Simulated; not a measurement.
# Ce4Rh4Sb4, a composed functional: a self-consistent calculation at fixed positions

Program: an electronic-structure code (development build), plane waves with its own PAW datasets. The cell matches entry 4001286 of the Crystallography Open Database, at 1.021 times its volume per atom.

## Input

Lengths are in Å, energies in eV and positions fractional. Keys for the starting density, mixing and convergence are left out.

```yaml
crystal:
  lattice:
    - [7.46808, 0.0, 0.0]
    - [0.0, 4.650556, 0.0]
    - [0.0, 0.0, 7.913096]
  atoms:
    - { symbol: Ce, position: [0.01156, 0.25, 0.69966] }
    - { symbol: Ce, position: [0.48844, 0.75, 0.19966] }
    - { symbol: Ce, position: [0.51156, 0.25, 0.80034] }
    - { symbol: Ce, position: [0.98844, 0.75, 0.30034] }
    - { symbol: Rh, position: [0.30272, 0.25, 0.41656] }
    - { symbol: Rh, position: [0.19728, 0.75, 0.91656] }
    - { symbol: Rh, position: [0.80272, 0.25, 0.08344] }
    - { symbol: Rh, position: [0.69728, 0.75, 0.58344] }
    - { symbol: Sb, position: [0.18919, 0.25, 0.08955] }
    - { symbol: Sb, position: [0.31081, 0.75, 0.58955] }
    - { symbol: Sb, position: [0.68919, 0.25, 0.41045] }
    - { symbol: Sb, position: [0.81081, 0.75, 0.91045] }
kpoints:
  mp_grid: { grid: [3, 4, 3], shift: [0.0, 0.5, 0.0] }
magnetization:
  spin_polarized: false
scf:
  occupations: { method: fermi_dirac }
  lower_state_search: standard
hamiltonian:
  pseudopotentials: { kind: paw }
  xc: { exchange: r2scan, correlation: pbe }
basis:
  ecutwfc: 500
```

## Result

- Free energy: -78022.1060 eV per cell, -6501.8422 eV per atom (its zero depends on the PAW datasets)
- Energy extrapolated to zero smearing: -78021.8430 eV per cell
- Valence electrons: 176
- k-points at the start of the run: 8
- Spin: not polarised

Electrons near each atom are the smooth valence density's integral over a sphere (radii in Å: Ce 1.40, Rh 1.40, Sb 1.40). The spheres may overlap, only waves up to 11 Å⁻¹ are summed, and the values aren't ionic charges.

| Atom | Electrons |
|---|---|
| Ce 1 | 9.28 |
| Ce 2 | 9.28 |
| Ce 3 | 9.28 |
| Ce 4 | 9.28 |
| Rh 5 | 16.30 |
| Rh 6 | 16.30 |
| Rh 7 | 16.30 |
| Rh 8 | 16.30 |
| Sb 9 | 13.31 |
| Sb 10 | 13.31 |
| Sb 11 | 13.31 |
| Sb 12 | 13.31 |

Long-wave Fourier components of the smooth valence density, as its integral over the cell times exp(-iG·r), in electrons:

| h k l | d, Å | Re | Im |
|---|---|---|---|
| 1 0 1 | 5.431 | 21.6 | 0.00 |
| 1 0 -1 | 5.431 | 21.6 | 0.00 |
| 0 1 1 | 4.009 | -24.1 | 0.00 |
| 0 1 -1 | 4.009 | 24.1 | 0.00 |
| 0 0 2 | 3.957 | 23.2 | 0.00 |
| 2 0 0 | 3.734 | -45.3 | 0.00 |
| 1 1 1 | 3.533 | 8.77 | 0.00 |
| 1 1 -1 | 3.533 | 8.77 | 0.00 |
| 1 -1 1 | 3.533 | -8.77 | 0.00 |
| 1 -1 -1 | 3.533 | -8.77 | 0.00 |
| 1 0 2 | 3.496 | 5.14 | 0.00 |
| 1 0 -2 | 3.496 | -5.14 | 0.00 |
| 2 0 1 | 3.377 | 3.07 | 0.00 |
| 2 0 -1 | 3.377 | -3.07 | 0.00 |

This state isn't known to be the ground state.
